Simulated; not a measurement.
# Br8Ag2Ir2, r2SCAN: a self-consistent calculation at fixed positions

Program: an electronic-structure code (development build), plane waves with its own PAW datasets. The cell is a known structure type with other elements put in, then strained and with its atoms displaced. It was generated, and needn't be a real material.

## Input

Lengths are in Å, energies in eV and positions fractional. Keys for the starting density, mixing and convergence are left out.

```yaml
crystal:
  lattice:
    - [0.020774, 4.252012, -0.018589]
    - [3.181849, -2.135393, 5.671259]
    - [10.493393, 2.202374, -5.639745]
  atoms:
    - { symbol: Br, position: [0.315304, 0.142398, 0.152932] }
    - { symbol: Br, position: [0.823322, 0.38088, 0.354483] }
    - { symbol: Br, position: [0.709384, 0.867829, 0.851621] }
    - { symbol: Br, position: [0.20467, 0.637399, 0.651756] }
    - { symbol: Br, position: [0.245333, 0.342407, 0.912559] }
    - { symbol: Br, position: [0.331004, 0.170746, 0.593925] }
    - { symbol: Br, position: [0.76514, 0.685299, 0.09418] }
    - { symbol: Br, position: [0.702306, 0.828484, 0.402653] }
    - { symbol: Ag, position: [0.731966, 0.244977, 0.747181] }
    - { symbol: Ag, position: [0.288472, 0.772842, 0.247705] }
    - { symbol: Ir, position: [0.989575, 0.996787, 0.007176] }
    - { symbol: Ir, position: [0.523462, 0.514268, 0.499721] }
kpoints:
  mp_grid: { grid: [5, 3, 2], shift: [0.0, 0.0, 0.5] }
magnetization:
  spin_polarized: false
scf:
  occupations: { method: fermi_dirac, width: 0.0815 }
  lower_state_search: "off"
hamiltonian:
  pseudopotentials: { kind: paw }
  xc: r2scan
basis:
  ecutwfc: 500
```

## Result

- Free energy: -61449.1075 eV per cell, -5120.7590 eV per atom (its zero depends on the PAW datasets)
- Energy extrapolated to zero smearing: -61448.9449 eV per cell
- Valence electrons: 128
- k-points at the start of the run: 15
- Spin: not polarised

Electrons near each atom are the smooth valence density's integral over a sphere (radii in Å: Br 1.40, Ag 1.40, Ir 1.40). The spheres may overlap, only waves up to 11 Å⁻¹ are summed, and the values aren't ionic charges.

| Atom | Electrons |
|---|---|
| Br 1 | 6.11 |
| Br 2 | 6.20 |
| Br 3 | 6.12 |
| Br 4 | 6.14 |
| Br 5 | 6.09 |
| Br 6 | 6.12 |
| Br 7 | 6.28 |
| Br 8 | 6.21 |
| Ag 9 | 17.85 |
| Ag 10 | 17.89 |
| Ir 11 | 15.99 |
| Ir 12 | 16.06 |

Long-wave Fourier components of the smooth valence density, as its integral over the cell times exp(-iG·r), in electrons:

| h k l | d, Å | Re | Im |
|---|---|---|---|
| 0 0 1 | 11.896 | 0.01 | -1.04 |
| 0 1 0 | 6.498 | 2.64 | 2.12 |
| 0 0 2 | 5.948 | -2.67 | -2.20 |
| 0 1 1 | 5.753 | 59.7 | -2.80 |
| 0 1 -1 | 5.654 | -2.07 | 2.12 |
| 0 1 2 | 4.433 | -3.62 | -0.92 |
| 0 1 -2 | 4.343 | -2.38 | 3.18 |
| 1 0 1 | 3.993 | 3.64 | -0.81 |
| 1 -1 1 | 3.991 | 4.37 | 1.02 |
| 1 -1 0 | 3.984 | 3.69 | -0.04 |
| 1 0 0 | 3.968 | -7.53 | 3.16 |
| 0 0 3 | 3.965 | 0.65 | -1.65 |
| 1 0 2 | 3.625 | -8.71 | 2.88 |
| 1 -1 2 | 3.612 | 43.8 | 0.09 |

This state isn't known to be the ground state.
